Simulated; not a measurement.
# Se5Hf4, r2SCAN: a self-consistent calculation at fixed positions

Program: an electronic-structure code (development build), plane waves with its own PAW datasets. The system is an isolated atom, molecule or cluster in a periodic box.

## Input

Lengths are in Å, energies in eV and positions fractional. Keys for the starting density, mixing and convergence are left out.

```yaml
crystal:
  lattice:
    - [15.852386, 0.0, 0.0]
    - [0.0, 15.852386, 0.0]
    - [0.0, 0.0, 15.852386]
  atoms:
    - { symbol: Se, position: [0.5, 0.5, 0.5] }
    - { symbol: Hf, position: [0.614219077, 0.385780923, 0.434028572] }
    - { symbol: Hf, position: [0.385780923, 0.385780923, 0.434028572] }
    - { symbol: Hf, position: [0.614219077, 0.614219077, 0.434028572] }
    - { symbol: Se, position: [0.5, 0.271561847, 0.5] }
    - { symbol: Hf, position: [0.385780923, 0.614219077, 0.434028572] }
    - { symbol: Se, position: [0.728438153, 0.5, 0.5] }
    - { symbol: Se, position: [0.271561847, 0.5, 0.5] }
    - { symbol: Se, position: [0.5, 0.728438153, 0.5] }
kpoints:
  mp_grid: { grid: [1, 1, 1], shift: [0.0, 0.0, 0.0] }
magnetization:
  spin_polarized: false
scf:
  occupations: { method: fermi_dirac }
  lower_state_search: "off"
hamiltonian:
  pseudopotentials: { kind: paw }
  xc: r2scan
basis:
  ecutwfc: 500
```

## Result

- Free energy: -90317.9362 eV per cell, -10035.3262 eV per atom (its zero depends on the PAW datasets)
- Energy extrapolated to zero smearing: -90317.6883 eV per cell
- Valence electrons: 184
- k-points at the start of the run: 1
- Spin: not polarised

Electrons near each atom are the smooth valence density's integral over a sphere (radii in Å: Se 1.40, Hf 1.40). The spheres may overlap, only waves up to 11 Å⁻¹ are summed, and the values aren't ionic charges.

| Atom | Electrons |
|---|---|
| Se 1 | 15.11 |
| Hf 2 | 23.63 |
| Hf 3 | 23.63 |
| Hf 4 | 23.63 |
| Se 5 | 14.94 |
| Hf 6 | 23.63 |
| Se 7 | 14.94 |
| Se 8 | 14.94 |
| Se 9 | 14.94 |

Long-wave Fourier components of the smooth valence density, as its integral over the cell times exp(-iG·r), in electrons:

| h k l | d, Å | Re | Im |
|---|---|---|---|
| 0 0 1 | 15.852 | -172 | -40.7 |
| 0 1 0 | 15.852 | -128 | 0.00 |
| 1 0 0 | 15.852 | -128 | 0.00 |
| 0 1 1 | 11.209 | 120 | 30.2 |
| 0 1 -1 | 11.209 | 120 | -30.2 |
| 1 0 1 | 11.209 | 120 | 30.2 |
| 1 0 -1 | 11.209 | 120 | -30.2 |
| 1 1 0 | 11.209 | 80.5 | 0.00 |
| 1 -1 0 | 11.209 | 80.5 | 0.00 |
| 1 1 1 | 9.152 | -74.3 | -22.4 |
| 1 1 -1 | 9.152 | -74.3 | 22.4 |
| 1 -1 1 | 9.152 | -74.3 | -22.4 |
| 1 -1 -1 | 9.152 | -74.3 | 22.4 |
| 0 0 2 | 7.926 | 140 | 70.5 |

This state isn't known to be the ground state.
